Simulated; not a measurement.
# YRh2Ge2, a composed functional: a self-consistent calculation at fixed positions

Program: an electronic-structure code (development build), plane waves with its own PAW datasets. The cell is a known structure type with other elements put in, then strained and with its atoms displaced. It was generated, and needn't be a real material.

## Input

Lengths are in Å, energies in eV and positions fractional. Keys for the starting density, mixing and convergence are left out.

```yaml
crystal:
  lattice:
    - [0.045641, 4.38354, -0.018577]
    - [4.143463, 0.045641, -0.056262]
    - [2.160048, 2.236217, -4.97788]
  atoms:
    - { symbol: "Y", position: [0.987056, 0.992124, 0.003744] }
    - { symbol: Rh, position: [0.74918, 0.256146, 0.504853], spin: 1.0 }
    - { symbol: Rh, position: [0.251755, 0.764484, 0.497125], spin: -1.0 }
    - { symbol: Ge, position: [0.362558, 0.369796, 0.259194] }
    - { symbol: Ge, position: [0.629684, 0.626873, 0.736054] }
kpoints:
  mp_grid: { grid: [5, 5, 4], shift: [0, 0, 0] }
magnetization:
  spin_polarized: true
scf:
  occupations: { method: fermi_dirac }
hamiltonian:
  pseudopotentials: { kind: paw }
  xc: { exchange: pbesol, correlation: pbesol, exx: { coeff: 0.443 } }
basis:
  ecutwfc: 420
```

## Result

- Free energy: -25130.3196 eV per cell, -5026.0639 eV per atom (its zero depends on the PAW datasets)
- Energy extrapolated to zero smearing: -25130.3168 eV per cell
- Valence electrons: 73
- k-points at the start of the run: 51
- Spin: collinear
- Total spin moment of the cell: about 0.6 μB

Electrons near each atom are the smooth valence density's integral over a sphere (radii in Å: Y 1.40, Rh 1.40, Ge 1.40). The spheres may overlap, only waves up to 11 Å⁻¹ are summed, and the values aren't ionic charges. The spin moments are the program's own, from other spheres that don't overlap.

| Atom | Electrons | Spin moment, μB |
|---|---|---|
| Y 1 | 8.65 | 0.03 |
| Rh 2 | 16.58 | 0.28 |
| Rh 3 | 16.58 | 0.29 |
| Ge 4 | 13.37 | 0.00 |
| Ge 5 | 13.39 | -0.01 |

Long-wave Fourier components of the smooth valence density, as its integral over the cell times exp(-iG·r), in electrons:

| h k l | d, Å | Re | Im |
|---|---|---|---|
| 0 0 1 | 4.939 | -22.3 | -0.04 |
| 1 0 1 | 4.018 | -9.03 | -0.20 |
| 1 0 0 | 3.994 | -8.26 | 0.20 |
| 0 1 1 | 3.856 | -8.10 | -0.19 |
| 0 1 0 | 3.784 | -7.83 | 0.13 |
| 1 1 1 | 3.043 | 2.85 | 3.17 |
| 1 -1 0 | 2.979 | 2.89 | -0.91 |
| 1 0 2 | 2.643 | 18.9 | 0.89 |
| 1 0 -1 | 2.622 | 19.0 | 0.59 |
| 1 1 2 | 2.620 | 21.9 | -1.25 |
| 0 1 2 | 2.612 | 17.8 | 0.61 |
| 1 -1 -1 | 2.566 | 20.8 | 1.50 |
| 1 1 0 | 2.562 | 21.2 | -0.77 |
| 0 1 -1 | 2.545 | 16.6 | 0.30 |

This state isn't known to be the ground state.
